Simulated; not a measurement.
# WC, r2SCAN: a self-consistent calculation at fixed positions

Program: an electronic-structure code (development build), plane waves with its own PAW datasets. The cell matches entry 9013303 of the Crystallography Open Database, at 1.019 times its volume per atom.

## Input

Lengths are in Å, energies in eV and positions fractional. Keys for the starting density, mixing and convergence are left out.

```yaml
crystal:
  lattice:
    - [2.91995527, 0.0, 0.0]
    - [-1.45997763, 2.52875975, 0.0]
    - [0.0, 0.0, 2.84851598]
  atoms:
    - { symbol: W, position: [0.0, 0.0, 0.0] }
    - { symbol: C, position: [0.66667, 0.33333, 0.5] }
kpoints:
  mp_grid: { grid: [7, 7, 6], shift: [0.0, 0.0, 0.0] }
magnetization:
  spin_polarized: false
scf:
  occupations: { method: fermi_dirac }
  lower_state_search: "off"
hamiltonian:
  pseudopotentials: { kind: paw }
  xc: r2scan
basis:
  ecutwfc: 500
```

## Result

- Free energy: -10649.3182 eV per cell, -5324.6591 eV per atom (its zero depends on the PAW datasets)
- Energy extrapolated to zero smearing: -10649.3122 eV per cell
- Valence electrons: 18
- k-points at the start of the run: 32
- Spin: not polarised

Electrons near each atom are the smooth valence density's integral over a sphere (radii in Å: W 1.40, C 1.06). The spheres may overlap, only waves up to 11 Å⁻¹ are summed, and the values aren't ionic charges.

| Atom | Electrons |
|---|---|
| W 1 | 12.93 |
| C 2 | 4.08 |

Long-wave Fourier components of the smooth valence density, as its integral over the cell times exp(-iG·r), in electrons:

| h k l | d, Å | Re | Im |
|---|---|---|---|
| 0 0 1 | 2.849 | 4.64 | 0.00 |
| 0 1 0 | 2.529 | 4.88 | -1.63 |
| 1 0 0 | 2.529 | 4.88 | 1.63 |
| 1 -1 0 | 2.529 | 4.88 | -1.63 |
| 0 1 1 | 1.891 | 3.96 | 0.94 |
| 0 1 -1 | 1.891 | 3.96 | 0.94 |
| 1 0 1 | 1.891 | 3.96 | -0.94 |
| 1 0 -1 | 1.891 | 3.96 | -0.94 |
| 1 -1 1 | 1.891 | 3.96 | 0.94 |
| 1 -1 -1 | 1.891 | 3.96 | 0.94 |
| 1 1 0 | 1.460 | 2.09 | 0.00 |
| 1 -2 0 | 1.460 | 2.09 | 0.00 |
| 2 -1 0 | 1.460 | 2.09 | 0.00 |
| 0 0 2 | 1.424 | 1.89 | 0.00 |

This state isn't known to be the ground state.
